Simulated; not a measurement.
# Co4Ge4Lu4, a composed functional: a self-consistent calculation at fixed positions

Program: an electronic-structure code (development build), plane waves with its own PAW datasets. The cell is a known structure type with other elements put in, at an estimated volume. It was generated, and needn't be a real material.

## Input

Lengths are in Å, energies in eV and positions fractional. Keys for the starting density, mixing and convergence are left out.

```yaml
crystal:
  lattice:
    - [6.819034, 0.0, 0.0]
    - [0.0, 4.226789, 0.0]
    - [0.0, 0.0, 7.249752]
  atoms:
    - { symbol: Co, position: [0.158, 0.25, 0.562] }
    - { symbol: Co, position: [0.342, 0.75, 0.062] }
    - { symbol: Co, position: [0.658, 0.25, 0.938] }
    - { symbol: Co, position: [0.842, 0.75, 0.438] }
    - { symbol: Ge, position: [0.794, 0.25, 0.612] }
    - { symbol: Ge, position: [0.706, 0.75, 0.112] }
    - { symbol: Ge, position: [0.294, 0.25, 0.888] }
    - { symbol: Ge, position: [0.206, 0.75, 0.388] }
    - { symbol: Lu, position: [0.495, 0.25, 0.309] }
    - { symbol: Lu, position: [0.005, 0.75, 0.809] }
    - { symbol: Lu, position: [0.995, 0.25, 0.191] }
    - { symbol: Lu, position: [0.505, 0.75, 0.691] }
kpoints:
  mp_grid: { grid: [3, 4, 3], shift: [0.0, 0.0, 0.5] }
magnetization:
  spin_polarized: false
scf:
  occupations: { method: cold, width: 0.1238 }
  lower_state_search: "off"
hamiltonian:
  pseudopotentials: { kind: paw }
  xc:
    exchange: { pbe: { weight: 1.0, kappa: 1.131, mu: 0.2351 } }
    correlation: lyp
basis:
  ecutwfc: 420
```

## Result

- Free energy: -96774.3920 eV per cell, -8064.5327 eV per atom (its zero depends on the PAW datasets)
- Energy extrapolated to zero smearing: -96774.3920 eV per cell
- Valence electrons: 224
- k-points at the start of the run: 12
- Spin: not polarised

Electrons near each atom are the smooth valence density's integral over a sphere (radii in Å: Co 1.39, Ge 1.40, Lu 1.40). The spheres may overlap, only waves up to 11 Å⁻¹ are summed, and the values aren't ionic charges.

| Atom | Electrons |
|---|---|
| Co 1 | 16.79 |
| Co 2 | 16.79 |
| Co 3 | 16.79 |
| Co 4 | 16.79 |
| Ge 5 | 13.26 |
| Ge 6 | 13.26 |
| Ge 7 | 13.26 |
| Ge 8 | 13.26 |
| Lu 9 | 22.91 |
| Lu 10 | 22.91 |
| Lu 11 | 22.91 |
| Lu 12 | 22.91 |

Long-wave Fourier components of the smooth valence density, as its integral over the cell times exp(-iG·r), in electrons:

| h k l | d, Å | Re | Im |
|---|---|---|---|
| 1 0 1 | 4.967 | -9.77 | 0.00 |
| 1 0 -1 | 4.967 | -9.77 | 0.00 |
| 0 1 1 | 3.651 | -22.0 | 0.00 |
| 0 1 -1 | 3.651 | 22.0 | 0.00 |
| 0 0 2 | 3.625 | -9.81 | 0.00 |
| 2 0 0 | 3.409 | 16.2 | 0.00 |
| 1 1 1 | 3.219 | 11.9 | 0.00 |
| 1 1 -1 | 3.219 | 11.9 | 0.00 |
| 1 -1 1 | 3.219 | -11.9 | 0.00 |
| 1 -1 -1 | 3.219 | -11.9 | 0.00 |
| 1 0 2 | 3.201 | 9.07 | 0.00 |
| 1 0 -2 | 3.201 | -9.07 | 0.00 |
| 2 0 1 | 3.085 | 8.51 | 0.00 |
| 2 0 -1 | 3.085 | -8.51 | 0.00 |

This state isn't known to be the ground state.
